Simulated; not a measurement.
# RhCoO2, LDA with spin-orbit coupling: a self-consistent calculation at fixed positions

Program: an electronic-structure code (development build), plane waves with its own PAW datasets. The cell is a known structure type with other elements put in, then strained and with its atoms displaced. It was generated, and needn't be a real material.

## Input

Lengths are in Å, energies in eV and positions fractional. Keys for the starting density, mixing and convergence are left out.

```yaml
crystal:
  lattice:
    - [1.437122, 2.498697, -0.014411]
    - [-1.434106, 2.496956, -0.017571]
    - [0.005615, -1.7039, 6.15004]
  atoms:
    - { symbol: Rh, position: [0.011566, 0.975147, 0.993182], spin: 1, spin_axis: [0.00088, -0.267, 0.9637] }
    - { symbol: Co, position: [0.531756, 0.482287, 0.509916], spin: 3, spin_axis: [0.00088, -0.267, 0.9637] }
    - { symbol: O, position: [0.132879, 0.094744, 0.325142] }
    - { symbol: O, position: [0.905012, 0.903721, 0.67677] }
kpoints:
  mp_grid: { grid: [7, 7, 3], shift: [0.5, 0.5, 0.0] }
magnetization:
  noncollinear: true
  spin_orbit: true
scf:
  occupations: { method: cold, width: 0.0816 }
hamiltonian:
  pseudopotentials: { kind: paw_fr }
  xc: lda
basis:
  ecutwfc: 420
```

## Result

- Free energy: -12451.6785 eV per cell, -3112.9196 eV per atom (its zero depends on the PAW datasets)
- Energy extrapolated to zero smearing: -12451.6803 eV per cell
- Valence electrons: 46
- k-points at the start of the run: 147
- Spin: spinor wavefunctions, with every site's spin moment under 0.01 μB

Electrons near each atom are the smooth valence density's integral over a sphere (radii in Å: Rh 1.40, Co 1.39, O 0.95). The spheres may overlap, only waves up to 11 Å⁻¹ are summed, and the values aren't ionic charges.

| Atom | Electrons |
|---|---|
| Rh 1 | 16.21 |
| Co 2 | 17.33 |
| O 3 | 5.59 |
| O 4 | 5.67 |

Long-wave Fourier components of the smooth valence density, as its integral over the cell times exp(-iG·r), in electrons:

| h k l | d, Å | Re | Im |
|---|---|---|---|
| 0 0 1 | 6.139 | -5.55 | 1.62 |
| 0 0 2 | 3.070 | 18.1 | -0.56 |
| 1 1 -1 | 2.479 | 3.18 | 0.03 |
| 1 0 0 | 2.467 | 3.34 | 0.92 |
| 0 1 0 | 2.463 | 3.66 | 0.14 |
| 1 0 -1 | 2.407 | 21.1 | -2.69 |
| 0 1 -1 | 2.407 | 20.2 | 2.86 |
| 1 1 0 | 2.403 | 21.2 | -0.47 |
| 1 1 -2 | 2.207 | 11.8 | 0.98 |
| 1 0 1 | 2.187 | 11.4 | -2.12 |
| 0 1 1 | 2.181 | 11.8 | 2.01 |
| 0 1 -2 | 2.070 | -8.38 | -1.92 |
| 1 0 -2 | 2.067 | -8.86 | 0.26 |
| 1 1 1 | 2.055 | -8.70 | 3.07 |

This state isn't known to be the ground state.
